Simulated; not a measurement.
# NaCo2P2, a composed functional: a self-consistent calculation at fixed positions

Program: an electronic-structure code (development build), plane waves with its own PAW datasets. The cell is a known structure type with other elements put in, then strained and with its atoms displaced. It was generated, and needn't be a real material.

## Input

Lengths are in Å, energies in eV and positions fractional. Keys for the starting density, mixing and convergence are left out.

```yaml
crystal:
  lattice:
    - [0.009038, 3.675439, -0.047279]
    - [3.631061, 0.009038, -0.071194]
    - [1.939066, 1.921277, -6.16366]
  atoms:
    - { symbol: Na, position: [0.02986, 0.000182, 0.998744] }
    - { symbol: Co, position: [0.771355, 0.26611, 0.488269] }
    - { symbol: Co, position: [0.272574, 0.757721, 0.500703] }
    - { symbol: P, position: [0.362985, 0.36248, 0.279879] }
    - { symbol: P, position: [0.624391, 0.627348, 0.725085] }
kpoints:
  mp_grid: { grid: [5, 5, 3], shift: [0.5, 0.5, 0.0] }
magnetization:
  spin_polarized: false
scf:
  occupations: { method: fermi_dirac, width: 0.0388 }
  lower_state_search: "off"
hamiltonian:
  pseudopotentials: { kind: paw }
  xc: { exchange: { b88: 0.31, rpbe: 0.69 }, correlation: lda }
basis:
  ecutwfc: 420
```

## Result

- Free energy: -13373.4713 eV per cell, -2674.6943 eV per atom (its zero depends on the PAW datasets)
- Energy extrapolated to zero smearing: -13373.4655 eV per cell
- Valence electrons: 53
- k-points at the start of the run: 38
- Spin: not polarised

Electrons near each atom are the smooth valence density's integral over a sphere (radii in Å: Na 1.40, Co 1.39, P 1.39). The spheres may overlap, only waves up to 11 Å⁻¹ are summed, and the values aren't ionic charges.

| Atom | Electrons |
|---|---|
| Na 1 | 8.20 |
| Co 2 | 17.15 |
| Co 3 | 17.16 |
| P 4 | 4.90 |
| P 5 | 4.76 |

Long-wave Fourier components of the smooth valence density, as its integral over the cell times exp(-iG·r), in electrons:

| h k l | d, Å | Re | Im |
|---|---|---|---|
| 0 0 1 | 6.099 | -24.6 | -1.00 |
| 1 0 1 | 3.544 | 5.14 | -1.46 |
| 0 1 1 | 3.516 | 3.70 | 0.02 |
| 1 0 0 | 3.494 | 3.51 | -1.44 |
| 0 1 0 | 3.442 | 3.10 | -0.06 |
| 0 0 2 | 3.050 | 28.4 | 1.99 |
| 1 0 2 | 2.762 | 6.94 | -0.94 |
| 0 1 2 | 2.761 | 10.3 | 0.09 |
| 1 0 -1 | 2.692 | 7.65 | -0.95 |
| 0 1 -1 | 2.656 | 10.0 | -0.12 |
| 1 1 1 | 2.587 | -14.3 | 3.18 |
| 1 -1 0 | 2.577 | -14.6 | 0.34 |
| 1 1 2 | 2.422 | 27.4 | -4.27 |
| 1 -1 -1 | 2.382 | 27.5 | -3.32 |

This state isn't known to be the ground state.
